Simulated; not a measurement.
# TlCs2F6Bi, PBE: a self-consistent calculation at fixed positions

Program: an electronic-structure code (development build), plane waves with its own PAW datasets. The cell is a slab in vacuum. It was generated, and needn't be a real material.

## Input

Lengths are in Å, energies in eV and positions fractional. Keys for the starting density, mixing and convergence are left out.

```yaml
crystal:
  lattice:
    - [6.858901, 0.0, 0.0]
    - [-0.052109, 9.512379, 0.0]
    - [0.0, 0.0, 11.920554]
  atoms:
    - { symbol: Tl, position: [0.096491, 0.359965, 0.071991] }
    - { symbol: Cs, position: [0.618239, 0.633431, 0.069742] }
    - { symbol: Cs, position: [0.614114, 0.116145, 0.053852] }
    - { symbol: F, position: [0.333956, 0.889997, 0.195005] }
    - { symbol: F, position: [0.130139, 0.646214, 0.049376] }
    - { symbol: F, position: [0.38473, 0.38905, 0.210046] }
    - { symbol: F, position: [0.129568, 0.118176, 0.070714] }
    - { symbol: F, position: [0.851751, 0.390747, 0.213478] }
    - { symbol: F, position: [0.872076, 0.887514, 0.200276] }
    - { symbol: Bi, position: [0.134682, 0.869999, 0.049195] }
kpoints:
  mp_grid: { grid: [3, 2, 1], shift: [0.5, 0.0, 0.0] }
magnetization:
  spin_polarized: false
scf:
  occupations: { method: fermi_dirac, width: 0.0254 }
  lower_state_search: "off"
hamiltonian:
  pseudopotentials: { kind: paw }
  xc: pbe
basis:
  ecutwfc: 420
```

## Result

- Free energy: -40034.2768 eV per cell, -4003.4277 eV per atom (its zero depends on the PAW datasets)
- Energy extrapolated to zero smearing: -40034.2681 eV per cell
- Valence electrons: 88
- k-points at the start of the run: 4
- Spin: not polarised

Electrons near each atom are the smooth valence density's integral over a sphere (radii in Å: Tl 1.40, Cs 1.40, F 0.96, Bi 1.40). The spheres may overlap, only waves up to 11 Å⁻¹ are summed, and the values aren't ionic charges.

| Atom | Electrons |
|---|---|
| Tl 1 | 11.15 |
| Cs 2 | 6.66 |
| Cs 3 | 6.66 |
| F 4 | 6.59 |
| F 5 | 6.66 |
| F 6 | 6.57 |
| F 7 | 6.65 |
| F 8 | 6.59 |
| F 9 | 6.55 |
| Bi 10 | 12.54 |

Long-wave Fourier components of the smooth valence density, as its integral over the cell times exp(-iG·r), in electrons:

| h k l | d, Å | Re | Im |
|---|---|---|---|
| 0 0 1 | 11.921 | 59.9 | -48.3 |
| 0 1 0 | 9.512 | 2.77 | 1.86 |
| 0 1 1 | 7.435 | 3.04 | 3.33 |
| 0 1 -1 | 7.435 | 4.86 | 2.73 |
| 1 0 0 | 6.859 | 17.0 | -16.6 |
| 0 0 2 | 5.960 | 12.6 | -47.9 |
| 1 0 1 | 5.945 | 9.65 | -21.9 |
| 1 0 -1 | 5.945 | 20.8 | -9.39 |
| 1 -1 0 | 5.578 | -1.29 | -4.95 |
| 1 1 0 | 5.549 | 4.77 | -3.26 |
| 1 -1 1 | 5.052 | -4.39 | -4.44 |
| 1 -1 -1 | 5.052 | 0.08 | -1.76 |
| 0 1 2 | 5.051 | 4.67 | 1.78 |
| 0 1 -2 | 5.051 | 3.67 | 6.05 |

This state isn't known to be the ground state.
